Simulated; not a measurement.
# Ba2Zn2P2F2, PBE: a self-consistent calculation at fixed positions

Program: an electronic-structure code (development build), plane waves with its own PAW datasets. The cell is strained, with displaced atoms. It was generated, and needn't be a real material.

## Input

Lengths are in Å, energies in eV and positions fractional. Keys for the starting density, mixing and convergence are left out.

```yaml
crystal:
  lattice:
    - [4.201343, 0.021165, 0.012163]
    - [0.021165, 4.261079, 0.061508]
    - [0.027676, 0.139956, 9.90355]
  atoms:
    - { symbol: Ba, position: [0.260218, 0.29456, 0.328159] }
    - { symbol: Ba, position: [0.777253, 0.739679, 0.674445] }
    - { symbol: Zn, position: [0.256329, 0.705118, 0.016574] }
    - { symbol: Zn, position: [0.838576, 0.302286, 0.015468] }
    - { symbol: P, position: [0.73078, 0.786545, 0.166403] }
    - { symbol: P, position: [0.17283, 0.296953, 0.873472] }
    - { symbol: F, position: [0.333179, 0.786925, 0.515173] }
    - { symbol: F, position: [0.763843, 0.27812, 0.526542] }
kpoints:
  mp_grid: { grid: [4, 4, 2], shift: [0.5, 0.0, 0.5] }
magnetization:
  spin_polarized: false
scf:
  occupations: { method: fermi_dirac, width: 0.0554 }
  lower_state_search: "off"
hamiltonian:
  pseudopotentials: { kind: paw }
  xc: pbe
total_charge: 2
basis:
  ecutwfc: 420
```

## Result

- Free energy: -21686.0588 eV per cell, -2710.7573 eV per atom (its zero depends on the PAW datasets)
- Energy extrapolated to zero smearing: -21686.0338 eV per cell
- Valence electrons: 66
- k-points at the start of the run: 16
- Spin: not polarised

Electrons near each atom are the smooth valence density's integral over a sphere (radii in Å: Ba 1.40, Zn 1.40, P 1.39, F 0.96). The spheres may overlap, only waves up to 11 Å⁻¹ are summed, and the values aren't ionic charges.

| Atom | Electrons |
|---|---|
| Ba 1 | 7.23 |
| Ba 2 | 7.30 |
| Zn 3 | 11.22 |
| Zn 4 | 11.53 |
| P 5 | 4.16 |
| P 6 | 4.52 |
| F 7 | 6.65 |
| F 8 | 6.65 |

Long-wave Fourier components of the smooth valence density, as its integral over the cell times exp(-iG·r), in electrons:

| h k l | d, Å | Re | Im |
|---|---|---|---|
| 0 0 1 | 9.900 | 6.28 | -1.08 |
| 0 0 2 | 4.950 | 23.8 | -7.01 |
| 0 1 0 | 4.260 | -7.65 | 0.34 |
| 1 0 0 | 4.201 | 3.78 | -0.37 |
| 0 1 1 | 3.954 | -9.74 | -0.01 |
| 1 0 1 | 3.875 | 2.06 | -0.79 |
| 0 1 -1 | 3.873 | -1.36 | -0.74 |
| 1 0 -1 | 3.860 | 13.2 | -3.97 |
| 0 0 3 | 3.300 | 10.4 | 0.47 |
| 0 1 2 | 3.275 | 5.18 | -1.56 |
| 1 0 2 | 3.212 | 12.0 | -1.81 |
| 1 0 -2 | 3.195 | -8.46 | -1.81 |
| 0 1 -2 | 3.184 | -13.3 | -0.35 |
| 1 1 0 | 3.006 | 12.7 | -8.34 |

This state isn't known to be the ground state.
